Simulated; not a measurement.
# Cr2P2O7, PBE: a self-consistent calculation at fixed positions

Program: an electronic-structure code (development build), plane waves with its own PAW datasets. The cell is a known structure type with other elements put in, at an estimated volume. It was generated, and needn't be a real material.

## Input

Lengths are in Å, energies in eV and positions fractional. Keys for the starting density, mixing and convergence are left out.

```yaml
crystal:
  lattice:
    - [3.44604938, 4.01839291, 0.0]
    - [3.44604938, -4.01839291, 0.0]
    - [1.63198894, 0.0, -4.43416926]
  atoms:
    - { symbol: Cr, position: [0.314, 0.686, 0.5] }
    - { symbol: Cr, position: [0.686, 0.314, 0.5] }
    - { symbol: P, position: [0.204, 0.204, 0.095] }
    - { symbol: P, position: [0.796, 0.796, 0.905] }
    - { symbol: O, position: [0.0, 0.0, 0.0] }
    - { symbol: O, position: [0.397, 0.397, 0.762] }
    - { symbol: O, position: [0.603, 0.603, 0.238] }
    - { symbol: O, position: [0.39, 0.06, 0.303] }
    - { symbol: O, position: [0.94, 0.61, 0.697] }
    - { symbol: O, position: [0.61, 0.94, 0.697] }
    - { symbol: O, position: [0.06, 0.39, 0.303] }
  symmetry: { detect: false, time_reversal: true }
kpoints:
  mp_grid: { grid: [4, 4, 4], shift: [0.0, 0.0, 0.0] }
magnetization:
  spin_polarized: true
scf:
  occupations: { method: fermi_dirac }
  lower_state_search: "off"
hamiltonian:
  pseudopotentials: { kind: paw }
  xc: pbe
basis:
  ecutwfc: 420
```

## Result

- Free energy: -12239.0179 eV per cell, -1112.6380 eV per atom (its zero depends on the PAW datasets)
- Energy extrapolated to zero smearing: -12239.0086 eV per cell
- Valence electrons: 80
- k-points at the start of the run: 36
- Spin: collinear
- Total spin moment of the cell: about 0.0 μB

Electrons near each atom are the smooth valence density's integral over a sphere (radii in Å: Cr 1.40, P 1.39, O 0.95). The spheres may overlap, only waves up to 11 Å⁻¹ are summed, and the values aren't ionic charges. The spin moments are the program's own, from other spheres that don't overlap.

| Atom | Electrons | Spin moment, μB |
|---|---|---|
| Cr 1 | 14.03 | -2.75 |
| Cr 2 | 14.03 | 2.75 |
| P 3 | 7.40 | 0.00 |
| P 4 | 7.40 | 0.00 |
| O 5 | 5.97 | 0.00 |
| O 6 | 5.88 | 0.00 |
| O 7 | 5.88 | 0.00 |
| O 8 | 5.77 | 0.01 |
| O 9 | 5.77 | 0.01 |
| O 10 | 5.77 | -0.01 |
| O 11 | 5.77 | -0.01 |

Long-wave Fourier components of the smooth valence density, as its integral over the cell times exp(-iG·r), in electrons:

| h k l | d, Å | Re | Im |
|---|---|---|---|
| 0 1 0 | 5.039 | -9.00 | 0.00 |
| 1 0 0 | 5.039 | -9.00 | 0.00 |
| 0 0 1 | 4.434 | -18.9 | 0.00 |
| 1 -1 0 | 4.018 | -4.78 | 0.00 |
| 0 1 1 | 3.888 | 7.22 | 0.00 |
| 1 0 1 | 3.888 | 7.22 | 0.00 |
| 1 1 0 | 3.234 | 6.03 | 0.00 |
| 1 1 1 | 3.189 | -26.5 | 0.00 |
| 1 -1 1 | 2.978 | 23.1 | 0.00 |
| 1 -1 -1 | 2.978 | 23.1 | 0.00 |
| 0 1 -1 | 2.957 | 16.0 | 0.00 |
| 1 0 -1 | 2.957 | 16.0 | 0.00 |
| 0 2 0 | 2.519 | 0.02 | 0.00 |
| 2 0 0 | 2.519 | 0.02 | 0.00 |

This state isn't known to be the ground state.
